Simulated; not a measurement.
# Cl8Ba4, r2SCAN: a self-consistent calculation at fixed positions

Program: an electronic-structure code (development build), plane waves with its own PAW datasets. The cell is a known structure type with other elements put in, at an estimated volume. It was generated, and needn't be a real material.

## Input

Lengths are in Å, energies in eV and positions fractional. Keys for the starting density, mixing and convergence are left out.

```yaml
crystal:
  lattice:
    - [7.874524, 0.0, 0.0]
    - [0.0, 4.71558, 0.0]
    - [0.0, 0.0, 9.43782]
  atoms:
    - { symbol: Cl, position: [0.0284, 0.25, 0.8401] }
    - { symbol: Cl, position: [0.4716, 0.75, 0.3401] }
    - { symbol: Cl, position: [0.5284, 0.25, 0.6599] }
    - { symbol: Cl, position: [0.9716, 0.75, 0.1599] }
    - { symbol: Ba, position: [0.2447, 0.25, 0.1149] }
    - { symbol: Ba, position: [0.2553, 0.75, 0.6149] }
    - { symbol: Ba, position: [0.7447, 0.25, 0.3851] }
    - { symbol: Ba, position: [0.7553, 0.75, 0.8851] }
    - { symbol: Cl, position: [0.1422, 0.25, 0.4272] }
    - { symbol: Cl, position: [0.3578, 0.75, 0.9272] }
    - { symbol: Cl, position: [0.6422, 0.25, 0.0728] }
    - { symbol: Cl, position: [0.8578, 0.75, 0.5728] }
kpoints:
  mp_grid: { grid: [3, 4, 2], shift: [0.5, 0.0, 0.5] }
magnetization:
  spin_polarized: false
scf:
  occupations: { method: fermi_dirac }
  lower_state_search: "off"
hamiltonian:
  pseudopotentials: { kind: paw }
  xc: r2scan
total_charge: -1
basis:
  ecutwfc: 500
```

## Result

- Free energy: -32551.7676 eV per cell, -2712.6473 eV per atom (its zero depends on the PAW datasets)
- Energy extrapolated to zero smearing: -32551.6956 eV per cell
- Valence electrons: 97
- k-points at the start of the run: 6
- Spin: not polarised

Electrons near each atom are the smooth valence density's integral over a sphere (radii in Å: Cl 1.28, Ba 1.40). The spheres may overlap, only waves up to 11 Å⁻¹ are summed, and the values aren't ionic charges.

| Atom | Electrons |
|---|---|
| Cl 1 | 6.25 |
| Cl 2 | 6.25 |
| Cl 3 | 6.25 |
| Cl 4 | 6.25 |
| Ba 5 | 7.37 |
| Ba 6 | 7.37 |
| Ba 7 | 7.37 |
| Ba 8 | 7.37 |
| Cl 9 | 6.30 |
| Cl 10 | 6.30 |
| Cl 11 | 6.30 |
| Cl 12 | 6.30 |

Long-wave Fourier components of the smooth valence density, as its integral over the cell times exp(-iG·r), in electrons:

| h k l | d, Å | Re | Im |
|---|---|---|---|
| 1 0 1 | 6.046 | -0.09 | 0.00 |
| 1 0 -1 | 6.046 | -0.09 | 0.00 |
| 0 0 2 | 4.719 | 7.15 | 0.00 |
| 0 1 1 | 4.218 | -6.28 | 0.00 |
| 0 1 -1 | 4.218 | 6.28 | 0.00 |
| 1 0 2 | 4.048 | -5.49 | 0.00 |
| 1 0 -2 | 4.048 | 5.49 | 0.00 |
| 2 0 0 | 3.937 | -6.41 | 0.00 |
| 1 1 1 | 3.718 | -3.17 | 0.00 |
| 1 1 -1 | 3.718 | -3.17 | 0.00 |
| 1 -1 1 | 3.718 | 3.17 | 0.00 |
| 1 -1 -1 | 3.718 | 3.17 | 0.00 |
| 2 0 1 | 3.634 | -3.36 | 0.00 |
| 2 0 -1 | 3.634 | 3.36 | 0.00 |

This state isn't known to be the ground state.
